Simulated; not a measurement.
# Zn2C6Sc2Te4, r2SCAN: a self-consistent calculation at fixed positions

Program: an electronic-structure code (development build), plane waves with its own PAW datasets. The cell is a stack of two films. It was generated, and needn't be a real material.

## Input

Lengths are in Å, energies in eV and positions fractional. Keys for the starting density, mixing and convergence are left out.

```yaml
crystal:
  lattice:
    - [3.557863, -0.008991, 0.036431]
    - [1.325961, -2.598888, 0.011579]
    - [0.21864, 0.015275, 21.078252]
  atoms:
    - { symbol: Zn, position: [0.604616, 0.737401, 0.052063] }
    - { symbol: Zn, position: [0.824854, 0.542804, 0.139412] }
    - { symbol: C, position: [0.487755, 0.229285, 0.011817] }
    - { symbol: C, position: [0.662576, 0.1598, 0.088436] }
    - { symbol: C, position: [0.036536, 0.990948, 0.034914] }
    - { symbol: C, position: [0.247351, 0.83928, 0.113774] }
    - { symbol: C, position: [0.151666, 0.363494, 0.074051] }
    - { symbol: C, position: [0.390705, 0.329311, 0.15793] }
    - { symbol: Sc, position: [0.815379, 0.162285, 0.382847] }
    - { symbol: Sc, position: [0.168263, 0.507382, 0.792756] }
    - { symbol: Te, position: [0.793921, 0.181717, 0.688391] }
    - { symbol: Te, position: [0.173606, 0.539195, 0.271433] }
    - { symbol: Te, position: [0.821704, 0.193154, 0.894015] }
    - { symbol: Te, position: [0.161787, 0.486854, 0.488573] }
kpoints:
  mp_grid: { grid: [6, 7, 1], shift: [0.0, 0.5, 0.0] }
magnetization:
  spin_polarized: false
scf:
  occupations: { method: gaussian, width: 0.0453 }
  lower_state_search: "off"
hamiltonian:
  pseudopotentials: { kind: paw }
  xc: r2scan
basis:
  ecutwfc: 500
```

## Result

- Free energy: -40376.5267 eV per cell, -2884.0376 eV per atom (its zero depends on the PAW datasets)
- Energy extrapolated to zero smearing: -40376.5224 eV per cell
- Valence electrons: 134
- k-points at the start of the run: 22
- Spin: not polarised

Electrons near each atom are the smooth valence density's integral over a sphere (radii in Å: Zn 1.40, C 1.06, Sc 1.40, Te 1.40). The spheres may overlap, only waves up to 11 Å⁻¹ are summed, and the values aren't ionic charges.

| Atom | Electrons |
|---|---|
| Zn 1 | 16.85 |
| Zn 2 | 14.54 |
| C 3 | 4.50 |
| C 4 | 5.47 |
| C 5 | 4.53 |
| C 6 | 4.84 |
| C 7 | 5.29 |
| C 8 | 4.25 |
| Sc 9 | 9.68 |
| Sc 10 | 9.78 |
| Te 11 | 14.23 |
| Te 12 | 14.24 |
| Te 13 | 14.28 |
| Te 14 | 14.22 |

Long-wave Fourier components of the smooth valence density, as its integral over the cell times exp(-iG·r), in electrons:

| h k l | d, Å | Re | Im |
|---|---|---|---|
| 0 0 1 | 21.075 | 22.1 | -13.1 |
| 0 0 2 | 10.537 | 2.52 | -8.31 |
| 0 0 3 | 7.025 | -4.72 | -25.4 |
| 0 0 4 | 5.269 | -2.10 | -4.03 |
| 0 0 5 | 4.215 | -33.2 | -17.3 |
| 0 0 6 | 3.513 | 1.40 | -4.65 |
| 1 0 0 | 3.165 | 18.0 | 9.94 |
| 1 0 1 | 3.138 | -18.2 | 15.4 |
| 1 0 -1 | 3.121 | -0.63 | 11.2 |
| 1 0 2 | 3.047 | -2.48 | 12.8 |
| 1 0 -2 | 3.015 | -13.3 | -6.53 |
| 0 0 7 | 3.011 | -2.27 | 1.96 |
| 1 0 3 | 2.906 | -0.30 | 18.3 |
| 1 0 -3 | 2.865 | -16.5 | 9.91 |

This state isn't known to be the ground state.
